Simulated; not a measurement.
# Si4Pd2Sr2, a composed functional: a self-consistent calculation at fixed positions

Program: an electronic-structure code (development build), plane waves with its own PAW datasets. The cell is a known structure type with other elements put in, then strained and with its atoms displaced. It was generated, and needn't be a real material.

## Input

Lengths are in Å, energies in eV and positions fractional. Keys for the starting density, mixing and convergence are left out.

```yaml
crystal:
  lattice:
    - [3.960605, -0.009144, -0.025392]
    - [1.991496, -4.855381, 0.004852]
    - [0.046017, 0.025977, -7.271235]
  atoms:
    - { symbol: Si, position: [0.150424, 0.724095, 0.460439] }
    - { symbol: Si, position: [0.804434, 0.292695, 0.956236] }
    - { symbol: Si, position: [0.858301, 0.308132, 0.546044] }
    - { symbol: Si, position: [0.162944, 0.677649, 0.048629] }
    - { symbol: Pd, position: [0.273447, 0.438947, 0.733937] }
    - { symbol: Pd, position: [0.724993, 0.549407, 0.259159] }
    - { symbol: Sr, position: [0.338349, 0.148185, 0.242472] }
    - { symbol: Sr, position: [0.519983, 0.877447, 0.764765] }
kpoints:
  mp_grid: { grid: [5, 4, 3], shift: [0.0, 0.5, 0.5] }
magnetization:
  spin_polarized: false
scf:
  occupations: { method: fermi_dirac }
  lower_state_search: "off"
hamiltonian:
  pseudopotentials: { kind: paw }
  xc: { exchange: r2scan, correlation: pbesol }
basis:
  ecutwfc: 500
```

## Result

- Free energy: -23677.4890 eV per cell, -2959.6861 eV per atom (its zero depends on the PAW datasets)
- Energy extrapolated to zero smearing: -23677.4447 eV per cell
- Valence electrons: 72
- k-points at the start of the run: 30
- Spin: not polarised

Electrons near each atom are the smooth valence density's integral over a sphere (radii in Å: Si 1.40, Pd 1.40, Sr 1.40). The spheres may overlap, only waves up to 11 Å⁻¹ are summed, and the values aren't ionic charges.

| Atom | Electrons |
|---|---|
| Si 1 | 3.41 |
| Si 2 | 3.41 |
| Si 3 | 3.53 |
| Si 4 | 3.41 |
| Pd 5 | 17.74 |
| Pd 6 | 17.76 |
| Sr 7 | 8.38 |
| Sr 8 | 8.30 |

Long-wave Fourier components of the smooth valence density, as its integral over the cell times exp(-iG·r), in electrons:

| h k l | d, Å | Re | Im |
|---|---|---|---|
| 0 0 1 | 7.271 | -1.49 | -0.06 |
| 0 1 0 | 4.851 | -22.1 | -1.85 |
| 0 1 -1 | 4.049 | 0.12 | -0.94 |
| 0 1 1 | 4.022 | 4.54 | 1.32 |
| 1 1 0 | 3.673 | -11.0 | -4.01 |
| 1 0 0 | 3.661 | -9.14 | -4.14 |
| 0 0 2 | 3.635 | -31.8 | -0.83 |
| 1 1 1 | 3.290 | -20.7 | -0.18 |
| 1 0 1 | 3.289 | 17.6 | -1.72 |
| 1 1 -1 | 3.266 | 20.7 | -0.33 |
| 1 0 -1 | 3.251 | -19.1 | 2.85 |
| 0 1 -2 | 2.919 | 16.6 | -0.24 |
| 0 1 2 | 2.899 | 12.3 | 2.68 |
| 1 0 2 | 2.598 | 6.31 | 2.13 |

This state isn't known to be the ground state.
